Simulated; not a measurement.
# S6O2N4, r2SCAN: a self-consistent calculation at fixed positions

Program: an electronic-structure code (development build), plane waves with its own PAW datasets. The cell is strained, with displaced atoms. It was generated, and needn't be a real material.

## Input

Lengths are in Å, energies in eV and positions fractional. Keys for the starting density, mixing and convergence are left out.

```yaml
crystal:
  lattice:
    - [3.86342, 4.643946, -0.004891]
    - [3.86224, -4.642972, -0.007283]
    - [3.135765, -0.00125, -6.408008]
  atoms:
    - { symbol: S, position: [0.432101, 0.246553, 0.778736] }
    - { symbol: S, position: [0.274959, 0.415363, 0.302871] }
    - { symbol: O, position: [0.237714, 0.188691, 0.973336] }
    - { symbol: O, position: [0.181257, 0.208278, 0.488163] }
    - { symbol: S, position: [0.435899, 0.971009, 0.661486] }
    - { symbol: S, position: [0.941849, 0.451261, 0.161327] }
    - { symbol: "N", position: [0.603599, 0.837981, 0.800681] }
    - { symbol: "N", position: [0.84988, 0.603752, 0.288839] }
    - { symbol: S, position: [0.779618, 0.021093, 0.880834] }
    - { symbol: S, position: [0.988846, 0.736585, 0.424457] }
    - { symbol: "N", position: [0.655315, 0.232403, 0.875269] }
    - { symbol: "N", position: [0.248767, 0.699591, 0.339257] }
kpoints:
  mp_grid: { grid: [3, 3, 3], shift: [0.0, 0.0, 0.0] }
magnetization:
  spin_polarized: false
scf:
  occupations: { method: methfessel_paxton, width: 0.1168 }
  lower_state_search: "off"
hamiltonian:
  pseudopotentials: { kind: paw }
  xc: r2scan
basis:
  ecutwfc: 500
```

## Result

- Free energy: -8102.0881 eV per cell, -675.1740 eV per atom (its zero depends on the PAW datasets)
- Energy extrapolated to zero smearing: -8102.0881 eV per cell
- Valence electrons: 68
- k-points at the start of the run: 14
- Spin: not polarised

Electrons near each atom are the smooth valence density's integral over a sphere (radii in Å: S 1.32, O 0.95, N 1.02). The spheres may overlap, only waves up to 11 Å⁻¹ are summed, and the values aren't ionic charges.

| Atom | Electrons |
|---|---|
| S 1 | 7.21 |
| S 2 | 6.74 |
| O 3 | 5.94 |
| O 4 | 5.95 |
| S 5 | 5.62 |
| S 6 | 5.85 |
| N 7 | 4.90 |
| N 8 | 5.18 |
| S 9 | 6.05 |
| S 10 | 6.07 |
| N 11 | 5.19 |
| N 12 | 5.04 |

Long-wave Fourier components of the smooth valence density, as its integral over the cell times exp(-iG·r), in electrons:

| h k l | d, Å | Re | Im |
|---|---|---|---|
| 0 0 1 | 6.403 | -0.33 | 1.00 |
| 1 0 0 | 5.557 | -0.22 | -6.71 |
| 0 1 0 | 5.555 | 1.77 | -7.49 |
| 0 1 1 | 5.205 | 12.3 | 11.1 |
| 1 0 1 | 5.204 | -11.8 | -9.18 |
| 1 -1 0 | 4.644 | -0.69 | -3.20 |
| 1 1 1 | 3.839 | -0.49 | -0.20 |
| 1 -1 -1 | 3.760 | 1.80 | 1.18 |
| 1 -1 1 | 3.758 | -3.48 | 3.08 |
| 1 0 -1 | 3.613 | 1.63 | 22.8 |
| 0 1 -1 | 3.611 | -4.45 | -24.2 |
| 1 1 0 | 3.467 | -15.2 | 3.53 |
| 0 1 2 | 3.329 | 5.57 | -8.03 |
| 1 0 2 | 3.329 | 5.91 | -8.38 |

This state isn't known to be the ground state.
